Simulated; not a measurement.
# Ge2LaRh2, BLYP with spin-orbit coupling: a self-consistent calculation at fixed positions

Program: an electronic-structure code (development build), plane waves with its own PAW datasets. The cell is a known structure type with other elements put in, then strained and with its atoms displaced. It was generated, and needn't be a real material.

## Input

Lengths are in Å, energies in eV and positions fractional. Keys for the starting density, mixing and convergence are left out.

```yaml
crystal:
  lattice:
    - [-0.004944, 4.310188, -0.005996]
    - [4.305922, -0.004944, 0.001478]
    - [2.148735, 2.15974, -5.100607]
  atoms:
    - { symbol: Ge, position: [0.38247, 0.431387, 0.23006] }
    - { symbol: Ge, position: [0.571282, 0.650091, 0.77043] }
    - { symbol: La, position: [0.054037, 0.030408, 0.019333] }
    - { symbol: Rh, position: [0.716224, 0.215344, 0.502446] }
    - { symbol: Rh, position: [0.215505, 0.750602, 0.523265] }
kpoints:
  mp_grid: { grid: [5, 5, 4], shift: [0.0, 0.5, 0.5] }
magnetization:
  noncollinear: true
  spin_orbit: true
scf:
  occupations: { method: fermi_dirac }
hamiltonian:
  pseudopotentials: { kind: paw_fr }
  xc: blyp
basis:
  ecutwfc: 420
```

## Result

- Free energy: -27725.8159 eV per cell, -5545.1632 eV per atom (its zero depends on the PAW datasets)
- Energy extrapolated to zero smearing: -27725.7656 eV per cell
- Valence electrons: 73
- k-points at the start of the run: 50
- Spin: spinor wavefunctions, with every site's spin moment under 0.01 μB

Electrons near each atom are the smooth valence density's integral over a sphere (radii in Å: Ge 1.40, La 1.40, Rh 1.40). The spheres may overlap, only waves up to 11 Å⁻¹ are summed, and the values aren't ionic charges.

| Atom | Electrons |
|---|---|
| Ge 1 | 13.31 |
| Ge 2 | 13.50 |
| La 3 | 8.28 |
| Rh 4 | 16.36 |
| Rh 5 | 16.33 |

Long-wave Fourier components of the smooth valence density, as its integral over the cell times exp(-iG·r), in electrons:

| h k l | d, Å | Re | Im |
|---|---|---|---|
| 0 0 1 | 5.098 | -18.2 | 1.41 |
| 1 0 1 | 3.974 | -7.57 | -4.56 |
| 0 1 0 | 3.968 | -7.95 | 3.52 |
| 1 0 0 | 3.966 | -12.6 | -4.68 |
| 0 1 1 | 3.966 | -14.6 | 2.16 |
| 1 -1 0 | 3.050 | 0.45 | 4.72 |
| 1 1 1 | 3.043 | 1.60 | -9.80 |
| 1 0 2 | 2.672 | 12.0 | -0.22 |
| 0 1 -1 | 2.669 | 11.6 | -2.79 |
| 0 1 2 | 2.667 | 17.8 | -4.31 |
| 1 0 -1 | 2.665 | 9.88 | 0.09 |
| 1 -1 1 | 2.620 | 22.4 | -0.10 |
| 1 1 2 | 2.615 | 19.6 | 0.89 |
| 1 -1 -1 | 2.614 | 24.9 | 4.90 |

This state isn't known to be the ground state.
